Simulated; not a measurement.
# SnRh2, r2SCAN: a self-consistent calculation at fixed positions

Program: an electronic-structure code (development build), plane waves with its own PAW datasets. The cell is a known structure type with other elements put in, at an estimated volume. It was generated, and needn't be a real material.

## Input

Lengths are in Å, energies in eV and positions fractional. Keys for the starting density, mixing and convergence are left out.

```yaml
crystal:
  lattice:
    - [1.628179, 2.820084, 0.0]
    - [-1.628179, 2.820084, 0.0]
    - [0.0, 0.0, 5.274826]
  atoms:
    - { symbol: Sn, position: [0.0, 0.0, 0.0] }
    - { symbol: Rh, position: [0.3333, 0.3334, 0.25] }
    - { symbol: Rh, position: [0.3334, 0.3333, 0.75] }
kpoints:
  mp_grid: { grid: [6, 6, 4], shift: [0.0, 0.0, 0.0] }
magnetization:
  spin_polarized: false
scf:
  occupations: { method: gaussian, width: 0.0518 }
  lower_state_search: "off"
hamiltonian:
  pseudopotentials: { kind: paw }
  xc: r2scan
basis:
  ecutwfc: 500
```

## Result

- Free energy: -18864.7244 eV per cell, -6288.2415 eV per atom (its zero depends on the PAW datasets)
- Energy extrapolated to zero smearing: -18864.7191 eV per cell
- Valence electrons: 48
- k-points at the start of the run: 47
- Spin: not polarised

Electrons near each atom are the smooth valence density's integral over a sphere (radii in Å: Sn 1.40, Rh 1.40). The spheres may overlap, only waves up to 11 Å⁻¹ are summed, and the values aren't ionic charges.

| Atom | Electrons |
|---|---|
| Sn 1 | 13.74 |
| Rh 2 | 16.90 |
| Rh 3 | 16.90 |

Long-wave Fourier components of the smooth valence density, as the integral over the cell of the density times exp(-iG·r), in electrons:

| h k l | d, Å | Re | Im |
|---|---|---|---|
| 0 0 1 | 5.275 | 11.5 | 0.00 |
| 0 1 0 | 2.820 | -2.47 | -17.7 |
| 1 0 0 | 2.820 | -2.47 | -17.7 |
| 1 1 0 | 2.820 | -2.46 | 17.7 |
| 0 0 2 | 2.637 | -11.9 | 0.00 |
| 0 1 1 | 2.487 | 6.74 | -0.13 |
| 0 1 -1 | 2.487 | 6.73 | -0.14 |
| 1 0 1 | 2.487 | 6.73 | -0.14 |
| 1 0 -1 | 2.487 | 6.74 | -0.13 |
| 1 1 1 | 2.487 | 6.73 | 0.13 |
| 1 1 -1 | 2.487 | 6.73 | 0.13 |
| 0 1 2 | 1.926 | 11.3 | 11.0 |
| 0 1 -2 | 1.926 | 11.3 | 11.0 |
| 1 0 2 | 1.926 | 11.3 | 11.0 |

This state isn't known to be the ground state.
